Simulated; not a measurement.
# Cl10Sr2Tm4, a composed functional: a self-consistent calculation at fixed positions

Program: an electronic-structure code (development build), plane waves with its own PAW datasets. The cell is a known structure type with other elements put in, at an estimated volume. It was generated, and needn't be a real material.

## Input

Lengths are in Å, energies in eV and positions fractional. Keys for the starting density, mixing and convergence are left out.

```yaml
crystal:
  lattice:
    - [0.0, 6.829945, 0.0]
    - [8.023716, -3.414972, 0.0]
    - [0.724511, 0.0, -7.469701]
  atoms:
    - { symbol: Cl, position: [0.2891, 0.4392, 0.6852] }
    - { symbol: Cl, position: [0.8499, 0.5608, 0.8148] }
    - { symbol: Cl, position: [0.7109, 0.5608, 0.3148] }
    - { symbol: Cl, position: [0.1501, 0.4392, 0.1852] }
    - { symbol: Cl, position: [0.5312, 0.8172, 0.9267] }
    - { symbol: Cl, position: [0.714, 0.1828, 0.5733] }
    - { symbol: Cl, position: [0.4688, 0.1828, 0.0733] }
    - { symbol: Cl, position: [0.286, 0.8172, 0.4267] }
    - { symbol: Cl, position: [0.0682, 0.0, 0.75] }
    - { symbol: Cl, position: [0.9318, 0.0, 0.25] }
    - { symbol: Sr, position: [0.5, 0.5, 0.0] }
    - { symbol: Sr, position: [0.0, 0.5, 0.5] }
    - { symbol: Tm, position: [0.66897, 0.79288, 0.56761], spin: 2.0 }
    - { symbol: Tm, position: [0.87609, 0.20712, 0.93239], spin: -2.0 }
    - { symbol: Tm, position: [0.33103, 0.20712, 0.43239], spin: 2.0 }
    - { symbol: Tm, position: [0.12391, 0.79288, 0.06761], spin: -2.0 }
kpoints:
  mp_grid: { grid: [3, 3, 3], shift: [0.0, 0.5, 0.5] }
magnetization:
  spin_polarized: true
scf:
  occupations: { method: fermi_dirac, width: 0.0124 }
hamiltonian:
  pseudopotentials: { kind: paw }
  xc: { exchange: pbe, correlation: lyp }
total_charge: -1
basis:
  ecutwfc: 420
```

## Result

- Free energy: -69520.9205 eV per cell, -4345.0575 eV per atom (its zero depends on the PAW datasets)
- Energy extrapolated to zero smearing: -69520.9090 eV per cell
- Valence electrons: 183
- k-points at the start of the run: 14
- Spin: collinear
- Total spin moment of the cell: about 0.0 μB

Electrons near each atom are the smooth valence density's integral over a sphere (radii in Å: Cl 1.28, Sr 1.40, Tm 1.40). The spheres may overlap, only waves up to 11 Å⁻¹ are summed, and the values aren't ionic charges. The spin moments are the program's own, from other spheres that don't overlap.

| Atom | Electrons | Spin moment, μB |
|---|---|---|
| Cl 1 | 6.34 | 0.00 |
| Cl 2 | 6.34 | 0.00 |
| Cl 3 | 6.34 | 0.00 |
| Cl 4 | 6.34 | 0.00 |
| Cl 5 | 6.29 | 0.00 |
| Cl 6 | 6.29 | 0.00 |
| Cl 7 | 6.29 | 0.00 |
| Cl 8 | 6.29 | 0.00 |
| Cl 9 | 6.26 | 0.00 |
| Cl 10 | 6.26 | 0.00 |
| Sr 11 | 8.32 | 0.00 |
| Sr 12 | 8.32 | 0.00 |
| Tm 13 | 20.92 | 0.78 |
| Tm 14 | 20.92 | -0.78 |
| Tm 15 | 20.92 | 0.78 |
| Tm 16 | 20.92 | -0.78 |

Long-wave Fourier components of the smooth valence density, as its integral over the cell times exp(-iG·r), in electrons:

| h k l | d, Å | Re | Im |
|---|---|---|---|
| 0 1 0 | 7.986 | 5.05 | 0.00 |
| 1 0 0 | 6.280 | 9.84 | 0.00 |
| 1 -1 0 | 6.280 | 9.84 | 0.00 |
| 1 0 1 | 4.899 | -0.38 | 0.00 |
| 1 -1 -1 | 4.899 | 0.38 | 0.00 |
| 1 0 -1 | 4.719 | 48.8 | 0.00 |
| 1 -1 1 | 4.719 | -48.8 | 0.00 |
| 1 1 0 | 4.199 | -2.44 | 0.00 |
| 1 -2 0 | 4.199 | -2.44 | 0.00 |
| 0 2 0 | 3.993 | -39.3 | 0.00 |
| 1 1 1 | 3.785 | 69.2 | 0.00 |
| 1 -2 -1 | 3.785 | -69.2 | 0.00 |
| 0 0 2 | 3.735 | 47.8 | 0.00 |
| 1 1 -1 | 3.547 | 44.5 | 0.00 |

This state isn't known to be the ground state. An open f shell has many self-consistent states, and a run often ends in a higher one.
